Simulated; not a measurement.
# Se2Pr2, LDA: a self-consistent calculation at fixed positions

Program: an electronic-structure code (development build), plane waves with its own PAW datasets. The cell is a known structure type with other elements put in, at an estimated volume. It was generated, and needn't be a real material.

## Input

Lengths are in Å, energies in eV and positions fractional. Keys for the starting density, mixing and convergence are left out.

```yaml
crystal:
  lattice:
    - [0.0, 2.936164, 2.936164]
    - [2.936164, 0.0, 2.936164]
    - [5.872328, 5.872328, 0.0]
  atoms:
    - { symbol: Se, position: [0.0, 0.0, 0.0] }
    - { symbol: Pr, position: [0.5, 0.5, 0.25], spin: 1.45, spin_axis: [-0.75161, 0.11247, -0.64995] }
    - { symbol: Se, position: [0.0, 0.0, 0.5] }
    - { symbol: Pr, position: [0.5, 0.5, 0.75], spin: 1.45, spin_axis: [-0.79609, -0.48729, 0.35887] }
kpoints:
  mp_grid: { grid: [5, 5, 3], shift: [0.0, 0.0, 0.5] }
magnetization:
  noncollinear: true
  spin_orbit: false
scf:
  occupations: { method: fermi_dirac, width: 0.0603 }
hamiltonian:
  pseudopotentials: { kind: paw }
  xc: lda
basis:
  ecutwfc: 420
```

## Result

The moments were held by a constraint that the input above leaves out: spin_locking {"lock_directions": true}.

- Free energy: -24278.3078 eV per cell, -6069.5769 eV per atom (its zero depends on the PAW datasets)
- Energy extrapolated to zero smearing: -24278.1612 eV per cell
- Valence electrons: 58
- k-points at the start of the run: 24
- Spin: spinor wavefunctions
- Total spin moment of the cell: about (-3.7, -0.9, -0.7) μB

Electrons near each atom are the smooth valence density's integral over a sphere (radii in Å: Se 1.40, Pr 1.40). The spheres may overlap, only waves up to 11 Å⁻¹ are summed, and the values aren't ionic charges. The spin moments are the program's own, under a smooth weight round each atom that overlaps its neighbours', so an atom can show some of a neighbour's spin and they needn't add up to the total.

| Atom | Electrons | Spin moment (x, y, z), μB |
|---|---|---|
| Se 1 | 15.22 | 0.00, 0.00, 0.00 |
| Pr 2 | 10.54 | -1.50, 0.22, -1.29 |
| Se 3 | 15.22 | 0.00, 0.00, 0.00 |
| Pr 4 | 10.54 | -1.59, -0.97, 0.71 |

Long-wave Fourier components of the smooth valence density, as its integral over the cell times exp(-iG·r), in electrons:

| h k l | d, Å | Re | Im |
|---|---|---|---|
| 0 1 0 | 3.390 | 10.3 | 0.00 |
| 0 0 2 | 3.390 | 10.3 | 0.00 |
| 1 0 0 | 3.390 | 10.3 | 0.00 |
| 1 1 2 | 3.390 | 10.3 | 0.00 |
| 0 1 2 | 2.936 | 32.5 | 0.00 |
| 1 0 2 | 2.936 | 32.5 | 0.00 |
| 1 1 0 | 2.936 | 32.5 | 0.00 |
| 0 1 -2 | 2.076 | 21.6 | 0.00 |
| 1 2 2 | 2.076 | 21.6 | 0.00 |
| 1 0 -2 | 2.076 | 21.6 | 0.00 |
| 1 1 4 | 2.076 | 21.6 | 0.00 |
| 1 -1 0 | 2.076 | 21.6 | 0.00 |
| 2 1 2 | 2.076 | 21.6 | 0.00 |
| 0 1 4 | 1.771 | 10.4 | 0.00 |

An open f shell has many self-consistent states, and a run often ends in a higher one.
